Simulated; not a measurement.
# Cu2Na2F6, PBEsol +U: a self-consistent calculation at fixed positions

Program: an electronic-structure code (development build), plane waves with its own PAW datasets. The cell is a known structure type with other elements put in, at an estimated volume. It was generated, and needn't be a real material.

## Input

Lengths are in Å, energies in eV and positions fractional. Keys for the starting density, mixing and convergence are left out.

```yaml
crystal:
  lattice:
    - [3.05887778, 0.0, 0.0]
    - [1.52943939, -5.07561266, 0.0]
    - [0.0, 0.0, -7.46574561]
  symmetry: { detect: false, time_reversal: true }
  atoms:
    - { symbol: Cu, position: [0.0, 0.0, 0.0], spin: 1.0 }
    - { symbol: Cu, position: [0.0, 0.0, 0.5], spin: 1.0 }
    - { symbol: Na, position: [0.254, 0.492, 0.75] }
    - { symbol: Na, position: [0.746, 0.508, 0.25] }
    - { symbol: F, position: [0.9276, 0.1448, 0.75] }
    - { symbol: F, position: [0.0724, 0.8552, 0.25] }
    - { symbol: F, position: [0.6273, 0.7454, 0.9424] }
    - { symbol: F, position: [0.3727, 0.2546, 0.4424] }
    - { symbol: F, position: [0.3727, 0.2546, 0.0576] }
    - { symbol: F, position: [0.6273, 0.7454, 0.5576] }
kpoints:
  mp_grid: { grid: [6, 4, 3], shift: [0.0, 0.5, 0.5] }
magnetization:
  spin_polarized: true
scf:
  occupations: { method: fermi_dirac }
  lower_state_search: standard
hamiltonian:
  pseudopotentials: { kind: paw }
  xc: pbesol
  hubbard:
    projectors: all-electron-ortho-atomic
    sites: [{ species: Cu, l: d, u: 5.62, j: 0.46 }]
basis:
  ecutwfc: 420
```

## Result

- Free energy: -20933.2296 eV per cell, -2093.3230 eV per atom (its zero depends on the PAW datasets)
- Energy extrapolated to zero smearing: -20933.2295 eV per cell
- Valence electrons: 98
- k-points at the start of the run: 36
- Spin: collinear
- Total spin moment of the cell: about 0.0 μB

Electrons near each atom are the smooth valence density's integral over a sphere (radii in Å: Cu 1.40, Na 1.40, F 0.96). The spheres may overlap, only waves up to 11 Å⁻¹ are summed, and the values aren't ionic charges. The spin moments are the program's own, from other spheres that don't overlap.

| Atom | Electrons | Spin moment, μB |
|---|---|---|
| Cu 1 | 18.69 | 0.79 |
| Cu 2 | 18.69 | -0.79 |
| Na 3 | 8.31 | 0.00 |
| Na 4 | 8.31 | 0.00 |
| F 5 | 6.70 | 0.00 |
| F 6 | 6.70 | 0.00 |
| F 7 | 6.71 | 0.03 |
| F 8 | 6.71 | -0.03 |
| F 9 | 6.71 | 0.03 |
| F 10 | 6.71 | -0.03 |

Long-wave Fourier components of the smooth valence density, as the integral over the cell of the density times exp(-iG·r), in electrons:

| h k l | d, Å | Re | Im |
|---|---|---|---|
| 0 1 0 | 5.076 | 25.3 | 0.00 |
| 0 1 1 | 4.197 | 1.71 | 0.00 |
| 0 1 -1 | 4.197 | -1.71 | 0.00 |
| 0 0 2 | 3.733 | 22.8 | 0.00 |
| 0 1 2 | 3.007 | 34.8 | 0.00 |
| 0 1 -2 | 3.007 | 34.8 | 0.00 |
| 1 1 0 | 2.929 | 22.5 | 0.00 |
| 1 0 0 | 2.929 | 22.5 | 0.00 |
| 1 1 1 | 2.727 | -2.97 | 0.00 |
| 1 1 -1 | 2.727 | 2.97 | 0.00 |
| 1 0 1 | 2.727 | 2.97 | 0.00 |
| 1 0 -1 | 2.727 | -2.97 | 0.00 |
| 0 2 0 | 2.538 | 16.5 | 0.00 |
| 0 2 1 | 2.403 | 8.26 | 0.00 |

This state isn't known to be the ground state.
